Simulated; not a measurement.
# Cr2F6Tl2, PBEsol: a self-consistent calculation at fixed positions

Program: an electronic-structure code (development build), plane waves with its own PAW datasets. The cell is a known structure type with other elements put in, at an estimated volume. It was generated, and needn't be a real material.

## Input

Lengths are in Å, energies in eV and positions fractional. Keys for the starting density, mixing and convergence are left out.

```yaml
crystal:
  lattice:
    - [0.0, 4.35349914, 4.35349914]
    - [4.35349914, 0.0, 4.35349914]
    - [4.35349914, 4.35349914, 0.0]
  atoms:
    - { symbol: Cr, position: [0.0, 0.0, 0.0], spin: 3.0 }
    - { symbol: Cr, position: [0.5, 0.5, 0.5], spin: 3.0 }
    - { symbol: F, position: [0.75, 0.25, 0.25] }
    - { symbol: F, position: [0.25, 0.75, 0.75] }
    - { symbol: F, position: [0.25, 0.75, 0.25] }
    - { symbol: F, position: [0.75, 0.25, 0.75] }
    - { symbol: F, position: [0.25, 0.25, 0.75] }
    - { symbol: F, position: [0.75, 0.75, 0.25] }
    - { symbol: Tl, position: [0.25, 0.25, 0.25] }
    - { symbol: Tl, position: [0.75, 0.75, 0.75] }
kpoints:
  mp_grid: { grid: [4, 4, 4], shift: [0.0, 0.0, 0.0] }
magnetization:
  spin_polarized: true
scf:
  occupations: { method: gaussian, width: 0.0788 }
hamiltonian:
  pseudopotentials: { kind: paw }
  xc: pbesol
basis:
  ecutwfc: 420
```

## Result

- Free energy: -34094.8697 eV per cell, -3409.4870 eV per atom (its zero depends on the PAW datasets)
- Energy extrapolated to zero smearing: -34094.8634 eV per cell
- Valence electrons: 96
- k-points at the start of the run: 8
- Spin: collinear
- Total spin moment of the cell: about 8.0 μB

Electrons near each atom are the smooth valence density's integral over a sphere (radii in Å: Cr 1.40, F 0.96, Tl 1.40). The spheres may overlap, only waves up to 11 Å⁻¹ are summed, and the values aren't ionic charges. The spin moments are the program's own, from other spheres that don't overlap.

| Atom | Electrons | Spin moment, μB |
|---|---|---|
| Cr 1 | 12.95 | 3.29 |
| Cr 2 | 12.95 | 3.29 |
| F 3 | 6.65 | 0.01 |
| F 4 | 6.65 | 0.01 |
| F 5 | 6.65 | 0.01 |
| F 6 | 6.65 | 0.01 |
| F 7 | 6.65 | 0.01 |
| F 8 | 6.65 | 0.01 |
| Tl 9 | 11.08 | 0.01 |
| Tl 10 | 11.08 | 0.01 |

Long-wave Fourier components of the smooth valence density, as its integral over the cell times exp(-iG·r), in electrons:

| h k l | d, Å | Re | Im |
|---|---|---|---|
| 0 1 1 | 4.354 | 16.3 | 0.00 |
| 1 0 1 | 4.354 | 16.3 | 0.00 |
| 1 1 0 | 4.354 | 16.3 | 0.00 |
| 0 1 -1 | 3.078 | 22.0 | 0.00 |
| 1 0 -1 | 3.078 | 22.0 | 0.00 |
| 1 1 2 | 3.078 | 22.0 | 0.00 |
| 1 2 1 | 3.078 | 22.0 | 0.00 |
| 1 -1 0 | 3.078 | 22.0 | 0.00 |
| 2 1 1 | 3.078 | 22.0 | 0.00 |
| 0 0 2 | 2.514 | -24.0 | 0.00 |
| 0 2 0 | 2.514 | -24.0 | 0.00 |
| 2 0 0 | 2.514 | -24.0 | 0.00 |
| 2 2 2 | 2.514 | -24.0 | 0.00 |
| 0 2 2 | 2.177 | 49.6 | 0.00 |

This state isn't known to be the ground state.
